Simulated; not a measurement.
# Ni2F4, LDA +U: a self-consistent calculation at fixed positions

Program: an electronic-structure code (development build), plane waves with its own PAW datasets. The cell is a known structure type with other elements put in, at an estimated volume. It was generated, and needn't be a real material.

## Input

Lengths are in Å, energies in eV and positions fractional. Keys for the starting density, mixing and convergence are left out.

```yaml
crystal:
  lattice:
    - [4.6303078, 0.0, 0.0]
    - [0.0, 4.6303078, 0.0]
    - [0.0, 0.0, 3.0437406]
  atoms:
    - { symbol: Ni, position: [0.0, 0.0, 0.0], spin: 2.0 }
    - { symbol: Ni, position: [0.5, 0.5, 0.5], spin: -2.0 }
    - { symbol: F, position: [0.304, 0.304, 0.0] }
    - { symbol: F, position: [0.696, 0.696, 0.0] }
    - { symbol: F, position: [0.804, 0.196, 0.5] }
    - { symbol: F, position: [0.196, 0.804, 0.5] }
kpoints:
  mp_grid: { grid: [4, 4, 6], shift: [0.0, 0.0, 0.5] }
magnetization:
  spin_polarized: true
scf:
  occupations: { method: fermi_dirac, width: 0.0427 }
hamiltonian:
  pseudopotentials: { kind: paw }
  xc: lda
  hubbard:
    projectors: all-electron-ortho-atomic
    sites: [{ species: Ni, l: d, u_eff: 2.73 }]
basis:
  ecutwfc: 420
```

## Result

- Free energy: -14719.0896 eV per cell, -2453.1816 eV per atom (its zero depends on the PAW datasets)
- Energy extrapolated to zero smearing: -14719.0896 eV per cell
- Valence electrons: 64
- k-points at the start of the run: 21
- Spin: collinear
- Total spin moment of the cell: about 0.0 μB

Electrons near each atom are the smooth valence density's integral over a sphere (radii in Å: Ni 1.38, F 0.96). The spheres may overlap, only waves up to 11 Å⁻¹ are summed, and the values aren't ionic charges. The spin moments are the program's own, from other spheres that don't overlap.

| Atom | Electrons | Spin moment, μB |
|---|---|---|
| Ni 1 | 17.73 | 1.64 |
| Ni 2 | 17.73 | -1.64 |
| F 3 | 6.70 | -0.04 |
| F 4 | 6.70 | -0.04 |
| F 5 | 6.70 | 0.04 |
| F 6 | 6.70 | 0.04 |

Long-wave Fourier components of the smooth valence density, as its integral over the cell times exp(-iG·r), in electrons:

| h k l | d, Å | Re | Im |
|---|---|---|---|
| 1 1 0 | 3.274 | 30.3 | 0.00 |
| 1 -1 0 | 3.274 | 30.3 | 0.00 |
| 0 1 1 | 2.543 | 18.1 | 0.00 |
| 0 1 -1 | 2.543 | 18.1 | 0.00 |
| 1 0 1 | 2.543 | 18.1 | 0.00 |
| 1 0 -1 | 2.543 | 18.1 | 0.00 |
| 0 2 0 | 2.315 | 9.18 | 0.00 |
| 2 0 0 | 2.315 | 9.18 | 0.00 |
| 1 1 1 | 2.229 | -15.7 | 0.00 |
| 1 1 -1 | 2.229 | -15.7 | 0.00 |
| 1 -1 1 | 2.229 | 15.7 | 0.00 |
| 1 -1 -1 | 2.229 | 15.7 | 0.00 |
| 1 2 0 | 2.071 | 9.74 | 0.00 |
| 1 -2 0 | 2.071 | -9.74 | 0.00 |

This state isn't known to be the ground state.
